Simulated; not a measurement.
# Hg2O8V2Ag3, r2SCAN: a self-consistent calculation at fixed positions

Program: an electronic-structure code (development build), plane waves with its own PAW datasets. The system is an isolated atom, molecule or cluster in a periodic box.

## Input

Lengths are in Å, energies in eV and positions fractional. Keys for the starting density, mixing and convergence are left out.

```yaml
crystal:
  lattice:
    - [15.253105, 0.0, 0.0]
    - [0.0, 14.041453, 0.0]
    - [0.0, 0.0, 17.376736]
  atoms:
    - { symbol: Hg, position: [0.381686335, 0.44872598, 0.456647806] }
    - { symbol: O, position: [0.503243877, 0.535097009, 0.435575378] }
    - { symbol: V, position: [0.58166325, 0.530772106, 0.368000053], spin: 2 }
    - { symbol: O, position: [0.554405006, 0.454440711, 0.293466219] }
    - { symbol: O, position: [0.589467268, 0.642301329, 0.32586963] }
    - { symbol: O, position: [0.681243152, 0.489011184, 0.415031835] }
    - { symbol: Ag, position: [0.498254937, 0.653737264, 0.522193167] }
    - { symbol: V, position: [0.517222803, 0.46668299, 0.623547518], spin: 2 }
    - { symbol: O, position: [0.414932479, 0.466391451, 0.584769494] }
    - { symbol: O, position: [0.562237258, 0.360303482, 0.590640906] }
    - { symbol: O, position: [0.588185192, 0.558211722, 0.596781518] }
    - { symbol: O, position: [0.510565722, 0.46449905, 0.720198794] }
    - { symbol: Hg, position: [0.318756848, 0.5618919, 0.623618465] }
    - { symbol: Ag, position: [0.394491649, 0.571333228, 0.279801206] }
    - { symbol: Ag, position: [0.606459543, 0.346262736, 0.469317444] }
kpoints:
  mp_grid: { grid: [1, 1, 1], shift: [0.0, 0.0, 0.0] }
magnetization:
  spin_polarized: true
scf:
  occupations: { method: fermi_dirac }
hamiltonian:
  pseudopotentials: { kind: paw }
  xc: r2scan
total_charge: 1
basis:
  ecutwfc: 500
```

## Result

- Free energy: -60831.3511 eV per cell, -4055.4234 eV per atom (its zero depends on the PAW datasets)
- Energy extrapolated to zero smearing: -60831.2789 eV per cell
- Valence electrons: 170
- k-points at the start of the run: 1
- Spin: collinear
- Total spin moment of the cell: about -2.3 μB

Electrons near each atom are the smooth valence density's integral over a sphere (radii in Å: Hg 1.40, O 0.95, V 1.40, Ag 1.40). The spheres may overlap, only waves up to 11 Å⁻¹ are summed, and the values aren't ionic charges. The spin moments are the program's own, from other spheres that don't overlap.

| Atom | Electrons | Spin moment, μB |
|---|---|---|
| Hg 1 | 18.44 | 0.08 |
| O 2 | 5.75 | 0.08 |
| V 3 | 14.49 | 0.17 |
| O 4 | 5.52 | -0.35 |
| O 5 | 5.52 | -0.37 |
| O 6 | 5.47 | -0.47 |
| Ag 7 | 17.79 | -0.03 |
| V 8 | 14.76 | 0.16 |
| O 9 | 5.75 | -0.17 |
| O 10 | 5.59 | -0.23 |
| O 11 | 5.55 | -0.35 |
| O 12 | 5.53 | -0.44 |
| Hg 13 | 18.46 | -0.09 |
| Ag 14 | 17.62 | 0.02 |
| Ag 15 | 17.74 | -0.07 |

Long-wave Fourier components of the smooth valence density, as its integral over the cell times exp(-iG·r), in electrons:

| h k l | d, Å | Re | Im |
|---|---|---|---|
| 0 0 1 | 17.377 | -121 | -12.0 |
| 1 0 0 | 15.253 | -134 | -9.31 |
| 0 1 0 | 14.041 | -141 | 7.64 |
| 1 0 1 | 11.463 | 105 | 13.1 |
| 1 0 -1 | 11.463 | 86.4 | -8.68 |
| 0 1 1 | 10.921 | 103 | 9.94 |
| 0 1 -1 | 10.921 | 92.0 | -9.58 |
| 1 1 0 | 10.331 | 124 | 7.12 |
| 1 -1 0 | 10.331 | 95.8 | 19.1 |
| 1 1 1 | 8.880 | -99.8 | -12.5 |
| 1 1 -1 | 8.880 | -70.0 | 1.83 |
| 1 -1 1 | 8.880 | -66.8 | -18.3 |
| 1 -1 -1 | 8.880 | -65.6 | 3.51 |
| 0 0 2 | 8.688 | 32.8 | -1.50 |

This state isn't known to be the ground state.
